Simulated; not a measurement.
# SrFeO2, PBE with spin-orbit coupling: a self-consistent calculation at fixed positions

Program: an electronic-structure code (development build), plane waves with its own PAW datasets. The cell is strained, with displaced atoms. It was generated, and needn't be a real material.

## Input

Lengths are in Å, energies in eV and positions fractional. Keys for the starting density, mixing and convergence are left out.

```yaml
crystal:
  lattice:
    - [3.984602, 0.019375, 0.001158]
    - [0.019375, 4.002402, 0.008136]
    - [0.001008, 0.007083, 3.422634]
  atoms:
    - { symbol: Sr, position: [0.503191, 0.504329, 0.490623] }
    - { symbol: Fe, position: [0.019652, 0.004528, 0.978554], spin: 4, spin_axis: [0.72139, -0.52426, -0.45249] }
    - { symbol: O, position: [0.473863, 7.0e-06, 0.024405] }
    - { symbol: O, position: [0.989709, 0.507967, 0.03792] }
kpoints:
  mp_grid: { grid: [5, 5, 5], shift: [0.5, 0.0, 0.5] }
magnetization:
  noncollinear: true
  spin_orbit: true
scf:
  occupations: { method: fermi_dirac, width: 0.0545 }
hamiltonian:
  pseudopotentials: { kind: paw_fr }
  xc: pbe
basis:
  ecutwfc: 420
```

## Result

- Free energy: -9162.8382 eV per cell, -2290.7096 eV per atom (its zero depends on the PAW datasets)
- Energy extrapolated to zero smearing: -9162.8276 eV per cell
- Valence electrons: 38
- k-points at the start of the run: 125
- Spin: spinor wavefunctions
- Total spin moment of the cell: about (0.0, -3.4, 0.0) μB

Electrons near each atom are the smooth valence density's integral over a sphere (radii in Å: Sr 1.40, Fe 1.40, O 0.95). The spheres may overlap, only waves up to 11 Å⁻¹ are summed, and the values aren't ionic charges. The spin moments are the program's own, under a smooth weight round each atom that overlaps its neighbours', so an atom can show some of a neighbour's spin and they needn't add up to the total.

| Atom | Electrons | Spin moment (x, y, z), μB |
|---|---|---|
| Sr 1 | 8.15 | 0.00, 0.01, 0.00 |
| Fe 2 | 15.90 | 0.01, -2.95, -0.02 |
| O 3 | 5.69 | 0.00, -0.44, 0.00 |
| O 4 | 5.66 | 0.00, -0.35, 0.00 |

Long-wave Fourier components of the smooth valence density, as its integral over the cell times exp(-iG·r), in electrons:

| h k l | d, Å | Re | Im |
|---|---|---|---|
| 0 1 0 | 4.002 | 6.70 | 0.06 |
| 1 0 0 | 3.985 | 6.69 | -1.99 |
| 0 0 1 | 3.423 | 16.1 | -0.60 |
| 1 1 0 | 2.837 | 6.59 | -2.67 |
| 1 -1 0 | 2.810 | 6.64 | -2.23 |
| 0 1 1 | 2.606 | 14.3 | 1.76 |
| 1 0 1 | 2.597 | 14.1 | -0.49 |
| 0 1 -1 | 2.596 | 14.0 | -2.14 |
| 1 0 -1 | 2.596 | 13.8 | -3.00 |
| 1 1 1 | 2.188 | -0.45 | 0.51 |
| 1 1 -1 | 2.181 | -0.59 | -4.19 |
| 1 -1 -1 | 2.175 | -0.35 | -4.15 |
| 1 -1 1 | 2.169 | -0.44 | 0.54 |
| 0 2 0 | 2.001 | 16.8 | -0.91 |

This state isn't known to be the ground state.
